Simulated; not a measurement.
# LaSi2Pt2, a composed functional: a self-consistent calculation at fixed positions

Program: an electronic-structure code (development build), plane waves with its own PAW datasets. The cell is a known structure type with other elements put in, at an estimated volume. It was generated, and needn't be a real material.

## Input

Lengths are in Å, energies in eV and positions fractional. Keys for the starting density, mixing and convergence are left out.

```yaml
crystal:
  lattice:
    - [0.0, 4.233324, 0.0]
    - [4.233324, 0.0, 0.0]
    - [2.116662, 2.116662, -4.968323]
  atoms:
    - { symbol: La, position: [0.0, 0.0, 0.0] }
    - { symbol: Si, position: [0.39, 0.39, 0.22] }
    - { symbol: Si, position: [0.61, 0.61, 0.78] }
    - { symbol: Pt, position: [0.75, 0.25, 0.5] }
    - { symbol: Pt, position: [0.25, 0.75, 0.5] }
kpoints:
  mp_grid: { grid: [5, 5, 4], shift: [0.5, 0.5, 0.0] }
magnetization:
  spin_polarized: false
scf:
  occupations: { method: gaussian, width: 0.0107 }
  lower_state_search: "off"
hamiltonian:
  pseudopotentials: { kind: paw }
  xc: { exchange: { slater: 0.84, pbe: 0.16 }, correlation: lda }
basis:
  ecutwfc: 420
```

## Result

- Free energy: -31957.9050 eV per cell, -6391.5810 eV per atom (its zero depends on the PAW datasets)
- Energy extrapolated to zero smearing: -31957.9047 eV per cell
- Valence electrons: 55
- k-points at the start of the run: 33
- Spin: not polarised

Electrons near each atom are the smooth valence density's integral over a sphere (radii in Å: La 1.40, Si 1.40, Pt 1.40). The spheres may overlap, only waves up to 11 Å⁻¹ are summed, and the values aren't ionic charges.

| Atom | Electrons |
|---|---|
| La 1 | 8.29 |
| Si 2 | 3.80 |
| Si 3 | 3.80 |
| Pt 4 | 17.13 |
| Pt 5 | 17.13 |

Long-wave Fourier components of the smooth valence density, as its integral over the cell times exp(-iG·r), in electrons:

| h k l | d, Å | Re | Im |
|---|---|---|---|
| 0 0 1 | 4.968 | -21.3 | 0.00 |
| 0 1 0 | 3.895 | 2.88 | 0.00 |
| 0 1 1 | 3.895 | 2.88 | 0.00 |
| 1 0 0 | 3.895 | 2.88 | 0.00 |
| 1 0 1 | 3.895 | 2.88 | 0.00 |
| 1 1 1 | 2.993 | -15.6 | 0.00 |
| 1 -1 0 | 2.993 | -15.6 | 0.00 |
| 0 1 2 | 2.609 | 3.58 | 0.00 |
| 0 1 -1 | 2.609 | 3.58 | 0.00 |
| 1 0 2 | 2.609 | 3.58 | 0.00 |
| 1 0 -1 | 2.609 | 3.58 | 0.00 |
| 1 1 0 | 2.564 | 21.5 | 0.00 |
| 1 1 2 | 2.564 | 21.5 | 0.00 |
| 1 -1 1 | 2.564 | 21.5 | 0.00 |

This state isn't known to be the ground state.
